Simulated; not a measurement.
# W2Rh6, PBE with spin-orbit coupling: a self-consistent calculation at fixed positions

Program: an electronic-structure code (development build), plane waves with its own PAW datasets. The cell is disordered. It was generated, and needn't be a real material.

## Input

Lengths are in Å, energies in eV and positions fractional. Keys for the starting density, mixing and convergence are left out.

```yaml
crystal:
  lattice:
    - [6.229683, -0.146144, 0.554309]
    - [0.397697, 5.77949, 0.276524]
    - [-1.150663, 0.778323, 3.460197]
  atoms:
    - { symbol: W, position: [0.353484, 0.183088, 0.869501], spin: 1, spin_axis: [0.99579, -0.02336, 0.0886] }
    - { symbol: W, position: [0.073351, 0.838205, 0.760912], spin: 1, spin_axis: [0.99579, -0.02336, 0.0886] }
    - { symbol: Rh, position: [0.65528, 0.516277, 0.891073], spin: 1, spin_axis: [0.99579, -0.02336, 0.0886] }
    - { symbol: Rh, position: [0.990035, 0.362487, 0.395813], spin: 1, spin_axis: [0.99579, -0.02336, 0.0886] }
    - { symbol: Rh, position: [0.331188, 0.513111, 0.258567], spin: 1, spin_axis: [0.99579, -0.02336, 0.0886] }
    - { symbol: Rh, position: [0.417435, 0.870304, 0.496104], spin: 1, spin_axis: [0.99579, -0.02336, 0.0886] }
    - { symbol: Rh, position: [0.824323, 0.008043, 0.108534], spin: 1, spin_axis: [0.99579, -0.02336, 0.0886] }
    - { symbol: Rh, position: [0.640672, 0.212132, 0.469479], spin: 1, spin_axis: [0.99579, -0.02336, 0.0886] }
kpoints:
  mp_grid: { grid: [3, 3, 5], shift: [0.0, 0.0, 0.0] }
magnetization:
  noncollinear: true
  spin_orbit: true
scf:
  occupations: { method: methfessel_paxton, width: 0.0203 }
hamiltonian:
  pseudopotentials: { kind: paw_fr }
  xc: pbe
basis:
  ecutwfc: 420
```

## Result

- Free energy: -59241.3664 eV per cell, -7405.1708 eV per atom (its zero depends on the PAW datasets)
- Energy extrapolated to zero smearing: -59241.3663 eV per cell
- Valence electrons: 130
- k-points at the start of the run: 45
- Spin: spinor wavefunctions, with every site's spin moment under 0.01 μB

Electrons near each atom are the smooth valence density's integral over a sphere (radii in Å: W 1.40, Rh 1.40). The spheres may overlap, only waves up to 11 Å⁻¹ are summed, and the values aren't ionic charges.

| Atom | Electrons |
|---|---|
| W 1 | 12.67 |
| W 2 | 12.37 |
| Rh 3 | 16.47 |
| Rh 4 | 16.44 |
| Rh 5 | 16.76 |
| Rh 6 | 16.64 |
| Rh 7 | 16.57 |
| Rh 8 | 17.09 |

Long-wave Fourier components of the smooth valence density, as the integral over the cell of the density times exp(-iG·r), in electrons:

| h k l | d, Å | Re | Im |
|---|---|---|---|
| 1 0 0 | 6.053 | -13.1 | 3.28 |
| 0 1 0 | 5.610 | 0.05 | -13.6 |
| 1 1 0 | 4.356 | 16.1 | 5.40 |
| 1 -1 0 | 3.909 | -8.54 | 3.42 |
| 0 0 1 | 3.514 | -8.87 | -7.10 |
| 1 0 -1 | 3.432 | 3.79 | 11.4 |
| 0 1 1 | 3.381 | -10.4 | 13.1 |
| 1 -1 -1 | 3.198 | -0.61 | -16.7 |
| 2 0 0 | 3.026 | 0.52 | 9.10 |
| 0 2 0 | 2.805 | 11.3 | 11.7 |
| 2 1 0 | 2.793 | -2.93 | 13.8 |
| 1 0 1 | 2.756 | 4.26 | 3.62 |
| 1 1 1 | 2.755 | 15.6 | 6.67 |
| 1 1 -1 | 2.715 | -6.60 | 10.9 |

This state isn't known to be the ground state.
